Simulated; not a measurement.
# Br12Al4Cl, a composed functional: a self-consistent calculation at fixed positions

Program: an electronic-structure code (development build), plane waves with its own PAW datasets. The cell is a crystal's, with a point defect. It was generated, and needn't be a real material.

## Input

Lengths are in Å, energies in eV and positions fractional. Keys for the starting density, mixing and convergence are left out.

```yaml
crystal:
  lattice:
    - [5.622857, 3.252414, 0.00359]
    - [-3.742385, 6.494112, 0.002851]
    - [3.749676, 0.00824, 9.183465]
  atoms:
    - { symbol: Br, position: [0.979119, 0.988954, 0.01219] }
    - { symbol: Br, position: [0.043644, 0.496041, 0.980485] }
    - { symbol: Br, position: [0.480327, 0.238334, 0.011228] }
    - { symbol: Br, position: [0.502796, 0.749942, 0.990944] }
    - { symbol: Br, position: [0.946996, 0.329988, 0.343941] }
    - { symbol: Br, position: [0.016194, 0.852289, 0.320433] }
    - { symbol: Br, position: [0.51988, 0.075065, 0.314002] }
    - { symbol: Br, position: [0.487147, 0.562415, 0.330132] }
    - { symbol: Br, position: [0.006367, 0.159848, 0.69014] }
    - { symbol: Br, position: [0.008005, 0.680588, 0.670923] }
    - { symbol: Br, position: [0.537344, 0.405771, 0.637471] }
    - { symbol: Br, position: [0.539421, 0.896564, 0.653049] }
    - { symbol: Al, position: [0.257972, 0.339581, 0.513445] }
    - { symbol: Al, position: [0.235368, 0.916766, 0.507671] }
    - { symbol: Al, position: [0.74715, 0.144068, 0.501359] }
    - { symbol: Al, position: [0.727798, 0.62623, 0.500663] }
    - { symbol: Cl, position: [0.71147, 0.842966, 0.150339] }
kpoints:
  mp_grid: { grid: [3, 3, 2], shift: [0.5, 0.5, 0.0] }
magnetization:
  spin_polarized: false
scf:
  occupations: { method: gaussian, width: 0.21 }
  lower_state_search: "off"
hamiltonian:
  pseudopotentials: { kind: paw }
  xc:
    exchange: { pbe: { weight: 1.0, kappa: 1.009, mu: 0.1556 } }
    correlation: pbesol
total_charge: -1
basis:
  ecutwfc: 420
```

## Result

- Free energy: -36261.5694 eV per cell, -2133.0335 eV per atom (its zero depends on the PAW datasets)
- Energy extrapolated to zero smearing: -36261.4389 eV per cell
- Valence electrons: 104
- k-points at the start of the run: 10
- Spin: not polarised

Electrons near each atom are the smooth valence density's integral over a sphere (radii in Å: Br 1.40, Al 1.40, Cl 1.28). The spheres may overlap, only waves up to 11 Å⁻¹ are summed, and the values aren't ionic charges.

| Atom | Electrons |
|---|---|
| Br 1 | 6.05 |
| Br 2 | 5.97 |
| Br 3 | 5.97 |
| Br 4 | 6.01 |
| Br 5 | 6.16 |
| Br 6 | 6.05 |
| Br 7 | 6.28 |
| Br 8 | 6.05 |
| Br 9 | 6.11 |
| Br 10 | 6.03 |
| Br 11 | 6.29 |
| Br 12 | 6.15 |
| Al 13 | 1.96 |
| Al 14 | 1.97 |
| Al 15 | 2.22 |
| Al 16 | 2.10 |
| Cl 17 | 6.39 |

Long-wave Fourier components of the smooth valence density, as its integral over the cell times exp(-iG·r), in electrons:

| h k l | d, Å | Re | Im |
|---|---|---|---|
| 0 0 1 | 9.182 | -4.83 | -5.61 |
| 0 1 0 | 7.345 | 5.16 | 4.24 |
| 0 1 -1 | 6.390 | 0.44 | 7.81 |
| 1 0 1 | 6.126 | 5.05 | 3.27 |
| 1 0 0 | 6.122 | -1.83 | 7.80 |
| 0 1 1 | 5.248 | 4.70 | 0.11 |
| 1 1 0 | 4.869 | -2.34 | 3.59 |
| 1 -1 1 | 4.862 | 3.44 | 2.69 |
| 0 0 2 | 4.591 | 4.52 | -5.53 |
| 1 1 1 | 4.561 | -3.30 | 4.42 |
| 1 -1 0 | 4.553 | 3.84 | 4.33 |
| 1 0 2 | 4.457 | 2.41 | 0.06 |
| 1 0 -1 | 4.453 | -3.49 | -3.22 |
| 0 1 -2 | 4.297 | -7.41 | 2.66 |

This state isn't known to be the ground state.
